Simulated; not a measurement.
# TlCs2F6Pd, PBE: a self-consistent calculation at fixed positions

Program: an electronic-structure code (development build), plane waves with its own PAW datasets. The cell is a known structure type with other elements put in, then strained and with its atoms displaced. It was generated, and needn't be a real material.

## Input

Lengths are in Å, energies in eV and positions fractional. Keys for the starting density, mixing and convergence are left out.

```yaml
crystal:
  lattice:
    - [0.000391, 4.729351, 4.771899]
    - [4.728415, -0.000198, 4.772489]
    - [4.720883, 4.722408, 0.007334]
  atoms:
    - { symbol: Tl, position: [0.473564, 0.507666, 0.518148] }
    - { symbol: Cs, position: [0.264204, 0.25462, 0.237307] }
    - { symbol: Cs, position: [0.759408, 0.745054, 0.762475] }
    - { symbol: F, position: [0.774717, 0.23448, 0.232664] }
    - { symbol: F, position: [0.23055, 0.777487, 0.216394] }
    - { symbol: F, position: [0.223557, 0.774172, 0.791501] }
    - { symbol: F, position: [0.777398, 0.245203, 0.769517] }
    - { symbol: F, position: [0.238119, 0.236017, 0.756366] }
    - { symbol: F, position: [0.759523, 0.80051, 0.215159] }
    - { symbol: Pd, position: [0.009539, 0.993942, 0.004778] }
kpoints:
  mp_grid: { grid: [4, 4, 4], shift: [0.0, 0.0, 0.0] }
magnetization:
  spin_polarized: false
scf:
  occupations: { method: fermi_dirac }
  lower_state_search: "off"
hamiltonian:
  pseudopotentials: { kind: paw }
  xc: pbe
basis:
  ecutwfc: 420
```

## Result

- Free energy: -34612.2437 eV per cell, -3461.2244 eV per atom (its zero depends on the PAW datasets)
- Energy extrapolated to zero smearing: -34612.1665 eV per cell
- Valence electrons: 91
- k-points at the start of the run: 36
- Spin: not polarised

Electrons near each atom are the smooth valence density's integral over a sphere (radii in Å: Tl 1.40, Cs 1.40, F 0.96, Pd 1.40). The spheres may overlap, only waves up to 11 Å⁻¹ are summed, and the values aren't ionic charges.

| Atom | Electrons |
|---|---|
| Tl 1 | 11.11 |
| Cs 2 | 6.68 |
| Cs 3 | 6.68 |
| F 4 | 6.62 |
| F 5 | 6.65 |
| F 6 | 6.65 |
| F 7 | 6.62 |
| F 8 | 6.63 |
| F 9 | 6.63 |
| Pd 10 | 17.03 |

Long-wave Fourier components of the smooth valence density, as its integral over the cell times exp(-iG·r), in electrons:

| h k l | d, Å | Re | Im |
|---|---|---|---|
| 0 1 0 | 5.476 | 10.2 | 0.58 |
| 1 1 1 | 5.476 | 11.1 | -1.16 |
| 1 0 0 | 5.475 | 9.86 | -2.57 |
| 0 0 1 | 5.464 | 12.3 | 0.77 |
| 1 1 0 | 4.769 | 26.6 | 1.43 |
| 1 0 1 | 4.726 | 26.6 | 0.12 |
| 0 1 1 | 4.724 | 26.6 | -0.89 |
| 2 1 1 | 3.359 | 16.5 | -1.28 |
| 1 2 1 | 3.359 | 16.9 | 0.35 |
| 0 1 -1 | 3.354 | 17.0 | 5.41 |
| 1 0 -1 | 3.353 | 16.3 | 0.45 |
| 1 -1 0 | 3.344 | 16.1 | 0.42 |
| 1 1 2 | 3.339 | 17.1 | 0.43 |
| 2 2 1 | 2.873 | 4.04 | -1.61 |

This state isn't known to be the ground state.
